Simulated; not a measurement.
# Pb4Pt2F2Br2, r2SCAN: a self-consistent calculation at fixed positions

Program: an electronic-structure code (development build), plane waves with its own PAW datasets. The cell is a known structure type with other elements put in, at an estimated volume. It was generated, and needn't be a real material.

## Input

Lengths are in Å, energies in eV and positions fractional. Keys for the starting density, mixing and convergence are left out.

```yaml
crystal:
  lattice:
    - [-5.875235, 0.0, 0.0]
    - [0.0, -5.875235, 0.0]
    - [0.0, 2.937617, 6.440065]
  atoms:
    - { symbol: Pb, position: [0.7771, 0.89635, 0.2927] }
    - { symbol: Pb, position: [0.2229, 0.39635, 0.2927] }
    - { symbol: Pb, position: [0.7771, 0.60365, 0.7073] }
    - { symbol: Pb, position: [0.2229, 0.10365, 0.7073] }
    - { symbol: Pt, position: [0.0, 0.25, 0.5] }
    - { symbol: Pt, position: [0.0, 0.75, 0.5] }
    - { symbol: F, position: [0.5, 0.25, 0.5] }
    - { symbol: F, position: [0.5, 0.75, 0.5] }
    - { symbol: Br, position: [0.7742, 0.25, 0.0] }
    - { symbol: Br, position: [0.2258, 0.75, 0.0] }
kpoints:
  mp_grid: { grid: [3, 4, 3], shift: [0.0, 0.0, 0.5] }
magnetization:
  spin_polarized: false
scf:
  occupations: { method: fermi_dirac }
  lower_state_search: "off"
hamiltonian:
  pseudopotentials: { kind: paw }
  xc: r2scan
basis:
  ecutwfc: 500
```

## Result

- Free energy: -79959.6298 eV per cell, -7995.9630 eV per atom (its zero depends on the PAW datasets)
- Energy extrapolated to zero smearing: -79959.6041 eV per cell
- Valence electrons: 120
- k-points at the start of the run: 14
- Spin: not polarised

Electrons near each atom are the smooth valence density's integral over a sphere (radii in Å: Pb 1.40, Pt 1.40, F 0.96, Br 1.40). The spheres may overlap, only waves up to 11 Å⁻¹ are summed, and the values aren't ionic charges.

| Atom | Electrons |
|---|---|
| Pb 1 | 12.29 |
| Pb 2 | 12.29 |
| Pb 3 | 12.29 |
| Pb 4 | 12.29 |
| Pt 5 | 17.80 |
| Pt 6 | 17.80 |
| F 7 | 6.69 |
| F 8 | 6.69 |
| Br 9 | 6.05 |
| Br 10 | 6.05 |

Long-wave Fourier components of the smooth valence density, as its integral over the cell times exp(-iG·r), in electrons:

| h k l | d, Å | Re | Im |
|---|---|---|---|
| 0 0 1 | 6.440 | -46.2 | 0.00 |
| 1 0 0 | 5.875 | 27.5 | 0.00 |
| 1 0 1 | 4.340 | -16.1 | 0.00 |
| 1 0 -1 | 4.340 | -16.1 | 0.00 |
| 1 1 0 | 3.954 | -14.1 | 0.00 |
| 1 1 -1 | 3.954 | -14.1 | 0.00 |
| 1 -1 0 | 3.954 | 14.1 | 0.00 |
| 1 -1 1 | 3.954 | 14.1 | 0.00 |
| 0 0 2 | 3.220 | 13.7 | 0.00 |
| 1 1 -2 | 2.986 | 32.7 | 0.00 |
| 1 -1 2 | 2.986 | -32.7 | 0.00 |
| 1 1 1 | 2.986 | 32.7 | 0.00 |
| 1 -1 -1 | 2.986 | -32.7 | 0.00 |
| 2 0 0 | 2.938 | -0.42 | 0.00 |

This state isn't known to be the ground state.
